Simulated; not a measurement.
# Rb2YKF6, a composed functional: a self-consistent calculation at fixed positions

Program: an electronic-structure code (development build), plane waves with its own PAW datasets. The cell is a known structure type with other elements put in, at an estimated volume. It was generated, and needn't be a real material.

## Input

Lengths are in Å, energies in eV and positions fractional. Keys for the starting density, mixing and convergence are left out.

```yaml
crystal:
  lattice:
    - [0.0, 4.632502, 4.632502]
    - [4.632502, 0.0, 4.632502]
    - [4.632502, 4.632502, 0.0]
  atoms:
    - { symbol: Rb, position: [0.25, 0.25, 0.25] }
    - { symbol: Rb, position: [0.75, 0.75, 0.75] }
    - { symbol: "Y", position: [0.0, 0.0, 0.0] }
    - { symbol: K, position: [0.5, 0.5, 0.5] }
    - { symbol: F, position: [0.784, 0.216, 0.216] }
    - { symbol: F, position: [0.216, 0.784, 0.216] }
    - { symbol: F, position: [0.216, 0.784, 0.784] }
    - { symbol: F, position: [0.784, 0.216, 0.784] }
    - { symbol: F, position: [0.216, 0.216, 0.784] }
    - { symbol: F, position: [0.784, 0.784, 0.216] }
kpoints:
  mp_grid: { grid: [4, 4, 4], shift: [0.0, 0.0, 0.0] }
magnetization:
  spin_polarized: false
scf:
  occupations: { method: gaussian, width: 0.0121 }
  lower_state_search: "off"
hamiltonian:
  pseudopotentials: { kind: paw }
  xc: { exchange: rpw86, correlation: lyp }
basis:
  ecutwfc: 420
```

## Result

- Free energy: -16963.3276 eV per cell, -1696.3328 eV per atom (its zero depends on the PAW datasets)
- Energy extrapolated to zero smearing: -16963.3276 eV per cell
- Valence electrons: 80
- k-points at the start of the run: 8
- Spin: not polarised

Electrons near each atom are the smooth valence density's integral over a sphere (radii in Å: Rb 1.40, Y 1.40, K 1.40, F 0.96). The spheres may overlap, only waves up to 11 Å⁻¹ are summed, and the values aren't ionic charges.

| Atom | Electrons |
|---|---|
| Rb 1 | 7.41 |
| Rb 2 | 7.41 |
| Y 3 | 9.92 |
| K 4 | 7.87 |
| F 5 | 6.75 |
| F 6 | 6.75 |
| F 7 | 6.75 |
| F 8 | 6.75 |
| F 9 | 6.75 |
| F 10 | 6.75 |

Long-wave Fourier components of the smooth valence density, as its integral over the cell times exp(-iG·r), in electrons:

| h k l | d, Å | Re | Im |
|---|---|---|---|
| 0 0 1 | 5.349 | 9.46 | 0.00 |
| 0 1 0 | 5.349 | 9.46 | 0.00 |
| 1 0 0 | 5.349 | 9.46 | 0.00 |
| 1 1 1 | 5.349 | 9.46 | 0.00 |
| 0 1 1 | 4.633 | 16.2 | 0.00 |
| 1 0 1 | 4.633 | 16.2 | 0.00 |
| 1 1 0 | 4.633 | 16.2 | 0.00 |
| 0 1 -1 | 3.276 | 11.0 | 0.00 |
| 1 0 -1 | 3.276 | 11.0 | 0.00 |
| 1 1 2 | 3.276 | 11.0 | 0.00 |
| 1 2 1 | 3.276 | 11.0 | 0.00 |
| 1 -1 0 | 3.276 | 11.0 | 0.00 |
| 2 1 1 | 3.276 | 11.0 | 0.00 |
| 1 1 -1 | 2.793 | -1.66 | 0.00 |

This state isn't known to be the ground state.
